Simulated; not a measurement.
# Au4In2Yb2, PBEsol: a self-consistent calculation at fixed positions

Program: an electronic-structure code (development build), plane waves with its own PAW datasets. The cell is a slab in vacuum. It was generated, and needn't be a real material.

## Input

Lengths are in Å, energies in eV and positions fractional. Keys for the starting density, mixing and convergence are left out.

```yaml
crystal:
  lattice:
    - [4.677169, 0.0, 0.0]
    - [-2.263742, 10.253001, 0.0]
    - [0.0, 0.0, 10.442779]
  atoms:
    - { symbol: Au, position: [0.288477, 0.383871, 0.039023] }
    - { symbol: Au, position: [0.037474, 0.773297, 0.18607] }
    - { symbol: Au, position: [0.212031, 0.083815, 0.103581] }
    - { symbol: Au, position: [0.019996, 0.474552, 0.268484] }
    - { symbol: In, position: [0.772929, 0.242137, 0.100006] }
    - { symbol: In, position: [0.47036, 0.602134, 0.230881] }
    - { symbol: Yb, position: [0.957877, 0.540025, 0.013859], spin: 1.0 }
    - { symbol: Yb, position: [0.602545, 0.900476, 0.177495], spin: 1.0 }
kpoints:
  mp_grid: { grid: [4, 2, 1], shift: [0.5, 0.5, 0.0] }
magnetization:
  spin_polarized: true
scf:
  occupations: { method: gaussian, width: 0.2224 }
hamiltonian:
  pseudopotentials: { kind: paw }
  xc: pbesol
basis:
  ecutwfc: 420
```

## Result

- Free energy: -90429.4568 eV per cell, -11303.6821 eV per atom (its zero depends on the PAW datasets)
- Energy extrapolated to zero smearing: -90429.3563 eV per cell
- Valence electrons: 150
- k-points at the start of the run: 4
- Spin: collinear, with every site's spin moment under 0.01 μB

Electrons near each atom are the smooth valence density's integral over a sphere (radii in Å: Au 1.40, In 1.40, Yb 1.40). The spheres may overlap, only waves up to 11 Å⁻¹ are summed, and the values aren't ionic charges.

| Atom | Electrons |
|---|---|
| Au 1 | 17.96 |
| Au 2 | 17.93 |
| Au 3 | 17.76 |
| Au 4 | 18.01 |
| In 5 | 11.47 |
| In 6 | 11.75 |
| Yb 7 | 22.22 |
| Yb 8 | 22.12 |

Long-wave Fourier components of the smooth valence density, as the integral over the cell of the density times exp(-iG·r), in electrons:

| h k l | d, Å | Re | Im |
|---|---|---|---|
| 0 0 1 | 10.443 | 81.7 | -92.5 |
| 0 1 0 | 10.253 | -26.0 | 7.96 |
| 0 1 1 | 7.316 | 5.68 | -5.01 |
| 0 1 -1 | 7.316 | -28.9 | -12.2 |
| 0 0 2 | 5.221 | -7.59 | -63.7 |
| 0 2 0 | 5.127 | 26.4 | 10.1 |
| 0 1 2 | 4.653 | -13.0 | -51.0 |
| 0 1 -2 | 4.653 | -15.9 | -10.0 |
| 0 2 1 | 4.602 | 23.1 | -7.75 |
| 0 2 -1 | 4.602 | 2.50 | 12.3 |
| 1 0 0 | 4.567 | 25.0 | -10.4 |
| 1 -1 0 | 4.553 | -18.7 | 4.92 |
| 1 0 1 | 4.184 | 12.4 | -17.2 |
| 1 0 -1 | 4.184 | 17.5 | -0.50 |

This state isn't known to be the ground state.
